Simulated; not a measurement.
# Cd4Pd4Eu4, PBE: a self-consistent calculation at fixed positions

Program: an electronic-structure code (development build), plane waves with its own PAW datasets. The cell matches entry 7222758 of the Crystallography Open Database, at 1.047 times its volume per atom.

## Input

Lengths are in Å, energies in eV and positions fractional. Keys for the starting density, mixing and convergence are left out.

```yaml
crystal:
  lattice:
    - [7.574634, 0.0, 0.0]
    - [0.0, 4.466181, 0.0]
    - [0.0, 0.0, 8.770896]
  atoms:
    - { symbol: Cd, position: [0.14035, 0.25, 0.06277] }
    - { symbol: Cd, position: [0.35965, 0.75, 0.56277] }
    - { symbol: Cd, position: [0.64035, 0.25, 0.43723] }
    - { symbol: Cd, position: [0.85965, 0.75, 0.93723] }
    - { symbol: Pd, position: [0.2651, 0.25, 0.37271] }
    - { symbol: Pd, position: [0.2349, 0.75, 0.87271] }
    - { symbol: Pd, position: [0.7651, 0.25, 0.12729] }
    - { symbol: Pd, position: [0.7349, 0.75, 0.62729] }
    - { symbol: Eu, position: [0.033, 0.25, 0.68027] }
    - { symbol: Eu, position: [0.467, 0.75, 0.18027] }
    - { symbol: Eu, position: [0.533, 0.25, 0.81973] }
    - { symbol: Eu, position: [0.967, 0.75, 0.31973] }
kpoints:
  mp_grid: { grid: [3, 4, 2], shift: [0.5, 0.5, 0.5] }
magnetization:
  spin_polarized: false
scf:
  occupations: { method: fermi_dirac }
  lower_state_search: "off"
hamiltonian:
  pseudopotentials: { kind: paw }
  xc: pbe
basis:
  ecutwfc: 420
```

## Result

- Free energy: -95956.1256 eV per cell, -7996.3438 eV per atom (its zero depends on the PAW datasets)
- Energy extrapolated to zero smearing: -95954.3034 eV per cell
- Valence electrons: 220
- k-points at the start of the run: 4
- Spin: not polarised

Electrons near each atom are the smooth valence density's integral over a sphere (radii in Å: Cd 1.40, Pd 1.40, Eu 1.40). The spheres may overlap, only waves up to 11 Å⁻¹ are summed, and the values aren't ionic charges.

| Atom | Electrons |
|---|---|
| Cd 1 | 18.77 |
| Cd 2 | 18.77 |
| Cd 3 | 18.77 |
| Cd 4 | 18.77 |
| Pd 5 | 17.22 |
| Pd 6 | 17.22 |
| Pd 7 | 17.22 |
| Pd 8 | 17.22 |
| Eu 9 | 14.67 |
| Eu 10 | 14.67 |
| Eu 11 | 14.67 |
| Eu 12 | 14.67 |

Long-wave Fourier components of the smooth valence density, as its integral over the cell times exp(-iG·r), in electrons:

| h k l | d, Å | Re | Im |
|---|---|---|---|
| 1 0 1 | 5.733 | 22.4 | 0.00 |
| 1 0 -1 | 5.733 | 22.4 | 0.00 |
| 0 0 2 | 4.385 | 12.3 | 0.00 |
| 0 1 1 | 3.980 | -21.5 | 0.00 |
| 0 1 -1 | 3.980 | 21.5 | 0.00 |
| 1 0 2 | 3.795 | 13.3 | 0.00 |
| 1 0 -2 | 3.795 | -13.3 | 0.00 |
| 2 0 0 | 3.787 | -23.5 | 0.00 |
| 1 1 1 | 3.523 | -2.24 | 0.00 |
| 1 1 -1 | 3.523 | -2.24 | 0.00 |
| 1 -1 1 | 3.523 | 2.24 | 0.00 |
| 1 -1 -1 | 3.523 | 2.24 | 0.00 |
| 2 0 1 | 3.477 | 0.55 | 0.00 |
| 2 0 -1 | 3.477 | -0.55 | 0.00 |

This state isn't known to be the ground state.
